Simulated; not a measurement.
# Si4Hf4, a composed functional: a self-consistent calculation at fixed positions

Program: an electronic-structure code (development build), plane waves with its own PAW datasets. The cell is a slab in vacuum. It was generated, and needn't be a real material.

## Input

Lengths are in Å, energies in eV and positions fractional. Keys for the starting density, mixing and convergence are left out.

```yaml
crystal:
  lattice:
    - [5.3154, 0.0, 0.0]
    - [-0.174032, 7.091216, 0.0]
    - [0.0, 0.0, 19.03223847]
  atoms:
    - { symbol: Si, position: [0.615877, 0.009373, 0.54098476] }
    - { symbol: Si, position: [0.129003, 0.483873, 0.44661063] }
    - { symbol: Si, position: [0.886096, 0.557352, 0.5429854] }
    - { symbol: Si, position: [0.385362, 0.961028, 0.46498399] }
    - { symbol: Hf, position: [0.098462, 0.194355, 0.55338937] }
    - { symbol: Hf, position: [0.662043, 0.31738, 0.46157428] }
    - { symbol: Hf, position: [0.324784, 0.686036, 0.54502688] }
    - { symbol: Hf, position: [0.898406, 0.829676, 0.46101908] }
kpoints:
  mp_grid: { grid: [4, 3, 1], shift: [0.0, 0.5, 0.0] }
magnetization:
  spin_polarized: false
scf:
  occupations: { method: fermi_dirac }
  lower_state_search: "off"
hamiltonian:
  pseudopotentials: { kind: paw }
  xc:
    exchange: { pbe: { weight: 1.0, kappa: 0.993, mu: 0.2549 } }
    correlation: lyp
efield:
  axis: 3
  dipole_correction: true
basis:
  ecutwfc: 420
```

## Result

- Free energy: -65626.7404 eV per cell, -8203.3425 eV per atom (its zero depends on the PAW datasets)
- Energy extrapolated to zero smearing: -65626.6126 eV per cell
- Valence electrons: 120
- k-points at the start of the run: 7
- Spin: not polarised

Electrons near each atom are the smooth valence density's integral over a sphere (radii in Å: Si 1.40, Hf 1.40). The spheres may overlap, only waves up to 11 Å⁻¹ are summed, and the values aren't ionic charges.

| Atom | Electrons |
|---|---|
| Si 1 | 3.99 |
| Si 2 | 3.52 |
| Si 3 | 3.79 |
| Si 4 | 3.98 |
| Hf 5 | 23.83 |
| Hf 6 | 23.94 |
| Hf 7 | 24.14 |
| Hf 8 | 24.11 |

Long-wave Fourier components of the smooth valence density, as its integral over the cell times exp(-iG·r), in electrons:

| h k l | d, Å | Re | Im |
|---|---|---|---|
| 0 0 1 | 19.032 | -114 | 3.14 |
| 0 0 2 | 9.516 | 96.3 | -5.37 |
| 0 1 0 | 7.091 | 0.58 | 0.19 |
| 0 1 1 | 6.645 | 0.34 | -0.46 |
| 0 1 -1 | 6.645 | -1.44 | -0.54 |
| 0 0 3 | 6.344 | -71.5 | 6.07 |
| 0 1 2 | 5.686 | -1.03 | 1.44 |
| 0 1 -2 | 5.686 | 1.91 | 1.22 |
| 1 0 0 | 5.314 | 14.2 | -0.73 |
| 1 0 1 | 5.118 | 1.98 | 1.56 |
| 1 0 -1 | 5.118 | -28.5 | -1.29 |
| 0 0 4 | 4.758 | 43.9 | -5.02 |
| 0 1 3 | 4.728 | 1.27 | -3.00 |
| 0 1 -3 | 4.728 | -1.72 | -1.93 |

This state isn't known to be the ground state.
